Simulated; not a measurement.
# Mg12Nd, a composed functional: a self-consistent calculation at fixed positions

Program: an electronic-structure code (development build), plane waves with its own PAW datasets. The cell matches entry 1523592 of the Crystallography Open Database, at 0.986 times its volume per atom.

## Input

Lengths are in Å, energies in eV and positions fractional. Keys for the starting density, mixing and convergence are left out.

```yaml
crystal:
  lattice:
    - [-5.13088564, 5.13088564, 2.95113015]
    - [5.13088564, -5.13088564, 2.95113015]
    - [5.13088564, 5.13088564, -2.95113015]
  atoms:
    - { symbol: Mg, position: [0.5, 0.5, 0.5] }
    - { symbol: Mg, position: [0.5, 0.0, 0.0] }
    - { symbol: Mg, position: [0.0, 0.0, 0.5] }
    - { symbol: Mg, position: [0.0, 0.5, 0.0] }
    - { symbol: Nd, position: [0.0, 0.0, 0.0] }
    - { symbol: Mg, position: [0.0, 0.361, 0.361] }
    - { symbol: Mg, position: [0.361, 0.0, 0.361] }
    - { symbol: Mg, position: [0.0, 0.639, 0.639] }
    - { symbol: Mg, position: [0.639, 0.0, 0.639] }
    - { symbol: Mg, position: [0.5, 0.277, 0.777] }
    - { symbol: Mg, position: [0.277, 0.5, 0.777] }
    - { symbol: Mg, position: [0.5, 0.723, 0.223] }
    - { symbol: Mg, position: [0.723, 0.5, 0.223] }
kpoints:
  mp_grid: { grid: [4, 4, 3], shift: [0.5, 0.5, 0.0] }
magnetization:
  spin_polarized: false
scf:
  occupations: { method: cold, width: 0.0205 }
hamiltonian:
  pseudopotentials: { kind: paw }
  xc: { exchange: r2scan, correlation: pbe }
basis:
  ecutwfc: 500
```

## Result

- Free energy: -30458.4196 eV per cell, -2342.9554 eV per atom (its zero depends on the PAW datasets)
- Energy extrapolated to zero smearing: -30458.4202 eV per cell
- Valence electrons: 134
- k-points at the start of the run: 24 (the crystal's symmetry wasn't imposed)
- Spin: not polarised

Electrons near each atom are the smooth valence density's integral over a sphere (radii in Å: Mg 1.40, Nd 1.40). The spheres may overlap, only waves up to 11 Å⁻¹ are summed, and the values aren't ionic charges.

| Atom | Electrons |
|---|---|
| Mg 1 | 8.94 |
| Mg 2 | 8.94 |
| Mg 3 | 8.94 |
| Mg 4 | 8.94 |
| Nd 5 | 11.41 |
| Mg 6 | 8.84 |
| Mg 7 | 8.85 |
| Mg 8 | 8.84 |
| Mg 9 | 8.85 |
| Mg 10 | 8.89 |
| Mg 11 | 8.89 |
| Mg 12 | 8.89 |
| Mg 13 | 8.89 |

Long-wave Fourier components of the smooth valence density, as its integral over the cell times exp(-iG·r), in electrons:

| h k l | d, Å | Re | Im |
|---|---|---|---|
| 0 0 1 | 7.256 | -5.51 | 0.00 |
| 1 -1 0 | 7.256 | -5.50 | 0.00 |
| 1 -1 1 | 5.131 | -8.95 | 0.00 |
| 1 -1 -1 | 5.131 | -8.95 | 0.00 |
| 0 1 0 | 5.116 | -3.61 | 0.00 |
| 0 1 -1 | 5.116 | -3.62 | 0.00 |
| 1 0 0 | 5.116 | -3.62 | 0.00 |
| 1 0 -1 | 5.116 | -3.62 | 0.00 |
| 0 0 2 | 3.628 | 4.32 | 0.00 |
| 2 -2 0 | 3.628 | 4.31 | 0.00 |
| 2 -1 0 | 3.623 | 7.31 | 0.00 |
| 0 1 1 | 3.623 | 7.30 | 0.00 |
| 0 1 -2 | 3.623 | 7.30 | 0.00 |
| 1 0 1 | 3.623 | 7.31 | 0.00 |

This state isn't known to be the ground state.
